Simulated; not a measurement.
# HgCu2I4, PBE: a self-consistent calculation at fixed positions

Program: an electronic-structure code (development build), plane waves with its own PAW datasets. The cell is strained, with displaced atoms. It was generated, and needn't be a real material.

## Input

Lengths are in Å, energies in eV and positions fractional. Keys for the starting density, mixing and convergence are left out.

```yaml
crystal:
  lattice:
    - [6.100163, -0.004902, 0.047701]
    - [-0.004902, 6.061558, 0.008116]
    - [0.048133, 0.00819, 6.175579]
  atoms:
    - { symbol: Hg, position: [0.047564, 0.017251, 0.034948] }
    - { symbol: Cu, position: [0.025316, 0.519214, 0.503659] }
    - { symbol: Cu, position: [0.458113, 0.988299, 0.4796] }
    - { symbol: I, position: [0.24549, 0.249285, 0.289163] }
    - { symbol: I, position: [0.239009, 0.782183, 0.722631] }
    - { symbol: I, position: [0.731187, 0.765892, 0.241906] }
    - { symbol: I, position: [0.730819, 0.293964, 0.739672] }
kpoints:
  mp_grid: { grid: [3, 3, 3], shift: [0.5, 0.0, 0.0] }
magnetization:
  spin_polarized: false
scf:
  occupations: { method: fermi_dirac }
  lower_state_search: "off"
hamiltonian:
  pseudopotentials: { kind: paw }
  xc: pbe
basis:
  ecutwfc: 420
```

## Result

- Free energy: -57115.5312 eV per cell, -8159.3616 eV per atom (its zero depends on the PAW datasets)
- Energy extrapolated to zero smearing: -57115.5309 eV per cell
- Valence electrons: 126
- k-points at the start of the run: 14
- Spin: not polarised

Electrons near each atom are the smooth valence density's integral over a sphere (radii in Å: Hg 1.40, Cu 1.40, I 1.40). The spheres may overlap, only waves up to 11 Å⁻¹ are summed, and the values aren't ionic charges.

| Atom | Electrons |
|---|---|
| Hg 1 | 18.74 |
| Cu 2 | 18.50 |
| Cu 3 | 18.74 |
| I 4 | 15.34 |
| I 5 | 15.25 |
| I 6 | 15.13 |
| I 7 | 15.09 |

Long-wave Fourier components of the smooth valence density, as the integral over the cell of the density times exp(-iG·r), in electrons:

| h k l | d, Å | Re | Im |
|---|---|---|---|
| 0 0 1 | 6.175 | -24.3 | -5.37 |
| 1 0 0 | 6.100 | 15.0 | -12.5 |
| 0 1 0 | 6.061 | 17.9 | 1.66 |
| 1 0 1 | 4.374 | 12.5 | 7.22 |
| 0 1 1 | 4.332 | 15.0 | -10.6 |
| 0 1 -1 | 4.320 | 14.9 | 5.79 |
| 1 0 -1 | 4.306 | 15.0 | 7.88 |
| 1 -1 0 | 4.303 | -16.2 | -10.7 |
| 1 1 0 | 4.296 | -17.3 | -11.4 |
| 1 1 1 | 3.548 | 42.4 | 39.7 |
| 1 -1 1 | 3.546 | 53.8 | -44.6 |
| 1 -1 -1 | 3.515 | 35.3 | 45.6 |
| 1 1 -1 | 3.505 | 40.7 | -47.7 |
| 0 0 2 | 3.087 | 1.15 | -3.38 |

This state isn't known to be the ground state.
